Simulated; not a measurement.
# AlC2OF5, LDA: a self-consistent calculation at fixed positions

Program: an electronic-structure code (development build), plane waves with its own PAW datasets. The system is an isolated atom, molecule or cluster in a periodic box.

## Input

Lengths are in Å, energies in eV and positions fractional. Keys for the starting density, mixing and convergence are left out.

```yaml
crystal:
  lattice:
    - [15.576661, 0.0, 0.0]
    - [0.0, 13.577728, 0.0]
    - [0.0, 0.0, 13.517041]
  atoms:
    - { symbol: Al, position: [0.507846745, 0.465734062, 0.514146297] }
    - { symbol: C, position: [0.613843798, 0.459865198, 0.547579229] }
    - { symbol: C, position: [0.384239727, 0.490377215, 0.486956633] }
    - { symbol: O, position: [0.349090308, 0.583200911, 0.482716748] }
    - { symbol: F, position: [0.651373649, 0.525384169, 0.609845672] }
    - { symbol: F, position: [0.661433733, 0.388410478, 0.511761595] }
    - { symbol: F, position: [0.372385062, 0.447494929, 0.390154328] }
    - { symbol: F, position: [0.338566267, 0.429419457, 0.54356442] }
    - { symbol: F, position: [0.348725956, 0.611589522, 0.571599061] }
kpoints:
  mp_grid: { grid: [1, 1, 1], shift: [0.0, 0.0, 0.0] }
magnetization:
  spin_polarized: false
scf:
  occupations: { method: gaussian, width: 0.0102 }
  lower_state_search: "off"
hamiltonian:
  pseudopotentials: { kind: paw }
  xc: lda
basis:
  ecutwfc: 420
```

## Result

- Free energy: -5509.0708 eV per cell, -612.1190 eV per atom (its zero depends on the PAW datasets)
- Energy extrapolated to zero smearing: -5509.0708 eV per cell
- Valence electrons: 52
- k-points at the start of the run: 1
- Spin: not polarised

Electrons near each atom are the smooth valence density's integral over a sphere (radii in Å: Al 1.40, C 1.06, O 0.95, F 0.96). The spheres may overlap, only waves up to 11 Å⁻¹ are summed, and the values aren't ionic charges.

| Atom | Electrons |
|---|---|
| Al 1 | 2.65 |
| C 2 | 5.06 |
| C 3 | 5.20 |
| O 4 | 6.17 |
| F 5 | 6.80 |
| F 6 | 6.85 |
| F 7 | 6.74 |
| F 8 | 6.85 |
| F 9 | 6.98 |

Long-wave Fourier components of the smooth valence density, as its integral over the cell times exp(-iG·r), in electrons:

| h k l | d, Å | Re | Im |
|---|---|---|---|
| 1 0 0 | 15.577 | -32.2 | -9.58 |
| 0 1 0 | 13.578 | -45.5 | -2.95 |
| 0 0 1 | 13.517 | -46.5 | 5.83 |
| 1 1 0 | 10.235 | 33.6 | 10.1 |
| 1 -1 0 | 10.235 | 23.2 | 6.25 |
| 1 0 1 | 10.209 | 24.0 | 5.94 |
| 1 0 -1 | 10.209 | 33.3 | 11.9 |
| 0 1 1 | 9.579 | 38.3 | -2.05 |
| 0 1 -1 | 9.579 | 42.7 | 7.81 |
| 1 1 1 | 8.160 | -24.3 | -5.53 |
| 1 1 -1 | 8.160 | -36.8 | -13.5 |
| 1 -1 1 | 8.160 | -16.4 | -4.97 |
| 1 -1 -1 | 8.160 | -23.3 | -6.85 |
| 2 0 0 | 7.788 | -9.42 | 11.7 |

This state isn't known to be the ground state.
